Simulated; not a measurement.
# Ga4As4Zn2, PBE: a self-consistent calculation at fixed positions

Program: an electronic-structure code (development build), plane waves with its own PAW datasets. The cell is a known structure type with other elements put in, then strained and with its atoms displaced. It was generated, and needn't be a real material.

## Input

Lengths are in Å, energies in eV and positions fractional. Keys for the starting density, mixing and convergence are left out.

```yaml
crystal:
  lattice:
    - [0.035471, 0.053305, 5.953654]
    - [6.052319, -2.8977, 2.985132]
    - [6.085969, 3.032354, -2.912471]
  atoms:
    - { symbol: Ga, position: [0.315843, 0.034099, 0.677106] }
    - { symbol: Ga, position: [0.67932, 0.954899, 0.343271] }
    - { symbol: Ga, position: [0.204545, 0.665662, 0.056503] }
    - { symbol: Ga, position: [0.782761, 0.337392, 0.947268] }
    - { symbol: As, position: [0.273346, 0.827729, 0.389667] }
    - { symbol: As, position: [0.715474, 0.190453, 0.594474] }
    - { symbol: As, position: [0.16287, 0.407469, 0.798968] }
    - { symbol: As, position: [0.808257, 0.58818, 0.183673] }
    - { symbol: Zn, position: [0.23961, 0.489353, 0.507821] }
    - { symbol: Zn, position: [0.760018, 0.508243, 0.513292] }
kpoints:
  mp_grid: { grid: [4, 4, 4], shift: [0.5, 0.0, 0.5] }
magnetization:
  spin_polarized: false
scf:
  occupations: { method: fermi_dirac }
  lower_state_search: "off"
hamiltonian:
  pseudopotentials: { kind: paw }
  xc: pbe
basis:
  ecutwfc: 420
```

## Result

- Free energy: -41191.6545 eV per cell, -4119.1654 eV per atom (its zero depends on the PAW datasets)
- Energy extrapolated to zero smearing: -41191.5685 eV per cell
- Valence electrons: 136
- k-points at the start of the run: 32
- Spin: not polarised

Electrons near each atom are the smooth valence density's integral over a sphere (radii in Å: Ga 1.40, As 1.40, Zn 1.40). The spheres may overlap, only waves up to 11 Å⁻¹ are summed, and the values aren't ionic charges.

| Atom | Electrons |
|---|---|
| Ga 1 | 11.62 |
| Ga 2 | 11.61 |
| Ga 3 | 11.61 |
| Ga 4 | 11.63 |
| As 5 | 14.03 |
| As 6 | 14.04 |
| As 7 | 14.32 |
| As 8 | 14.03 |
| Zn 9 | 11.75 |
| Zn 10 | 12.03 |

Long-wave Fourier components of the smooth valence density, as its integral over the cell times exp(-iG·r), in electrons:

| h k l | d, Å | Re | Im |
|---|---|---|---|
| 0 1 1 | 6.068 | 21.8 | -0.65 |
| 0 0 1 | 5.414 | -22.5 | 1.34 |
| 1 1 0 | 5.369 | -1.61 | -3.02 |
| 1 0 -1 | 5.320 | -0.19 | -1.39 |
| 0 1 0 | 5.318 | -21.7 | -0.21 |
| 1 0 0 | 4.258 | 3.87 | 0.86 |
| 1 1 -1 | 4.182 | 0.47 | 0.45 |
| 1 1 1 | 3.526 | 0.15 | -3.48 |
| 1 0 -2 | 3.455 | -6.86 | 5.61 |
| 1 -1 -1 | 3.446 | 7.09 | -0.51 |
| 1 2 0 | 3.431 | 9.63 | -0.55 |
| 0 1 2 | 3.386 | -23.3 | 5.34 |
| 1 2 1 | 3.364 | -3.19 | 1.90 |
| 1 -1 -2 | 3.328 | 2.22 | 0.37 |

This state isn't known to be the ground state.
